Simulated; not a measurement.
# PtBr, PBE: a self-consistent calculation at fixed positions

Program: an electronic-structure code (development build), plane waves with its own PAW datasets. The cell is a known structure type with other elements put in, then strained and with its atoms displaced. It was generated, and needn't be a real material.

## Input

Lengths are in Å, energies in eV and positions fractional. Keys for the starting density, mixing and convergence are left out.

```yaml
crystal:
  lattice:
    - [3.320909, 0.021195, 0.008323]
    - [0.021195, 3.159718, 0.071155]
    - [0.011395, 0.097412, 4.550949]
  atoms:
    - { symbol: Pt, position: [0.522362, 0.382753, 0.428876] }
    - { symbol: Br, position: [0.051768, 0.055978, 0.941192] }
kpoints:
  mp_grid: { grid: [5, 6, 4], shift: [0.5, 0.0, 0.5] }
magnetization:
  spin_polarized: false
scf:
  occupations: { method: fermi_dirac }
  lower_state_search: "off"
hamiltonian:
  pseudopotentials: { kind: paw }
  xc: pbe
basis:
  ecutwfc: 420
```

## Result

- Free energy: -15304.1754 eV per cell, -7652.0877 eV per atom (its zero depends on the PAW datasets)
- Energy extrapolated to zero smearing: -15304.1156 eV per cell
- Valence electrons: 25
- k-points at the start of the run: 60
- Spin: not polarised

Electrons near each atom are the smooth valence density's integral over a sphere (radii in Å: Pt 1.40, Br 1.40). The spheres may overlap, only waves up to 11 Å⁻¹ are summed, and the values aren't ionic charges.

| Atom | Electrons |
|---|---|
| Pt 1 | 16.49 |
| Br 2 | 5.87 |

Long-wave Fourier components of the smooth valence density, as its integral over the cell times exp(-iG·r), in electrons:

| h k l | d, Å | Re | Im |
|---|---|---|---|
| 0 0 1 | 4.548 | -8.46 | -4.46 |
| 1 0 0 | 3.321 | -8.57 | 0.60 |
| 0 1 0 | 3.157 | -5.50 | -8.63 |
| 1 0 1 | 2.688 | 11.4 | 3.03 |
| 1 0 -1 | 2.676 | 9.72 | -6.74 |
| 0 1 1 | 2.648 | 5.69 | 8.85 |
| 0 1 -1 | 2.542 | 10.1 | 1.35 |
| 1 1 0 | 2.303 | 7.69 | 3.66 |
| 0 0 2 | 2.274 | 5.99 | 7.11 |
| 1 -1 0 | 2.273 | 6.32 | -6.01 |
| 1 1 1 | 2.084 | -2.59 | -6.25 |
| 1 -1 -1 | 2.057 | -0.84 | 6.25 |
| 1 1 -1 | 2.026 | -6.11 | -1.68 |
| 1 -1 1 | 2.011 | -5.20 | 3.00 |

This state isn't known to be the ground state.
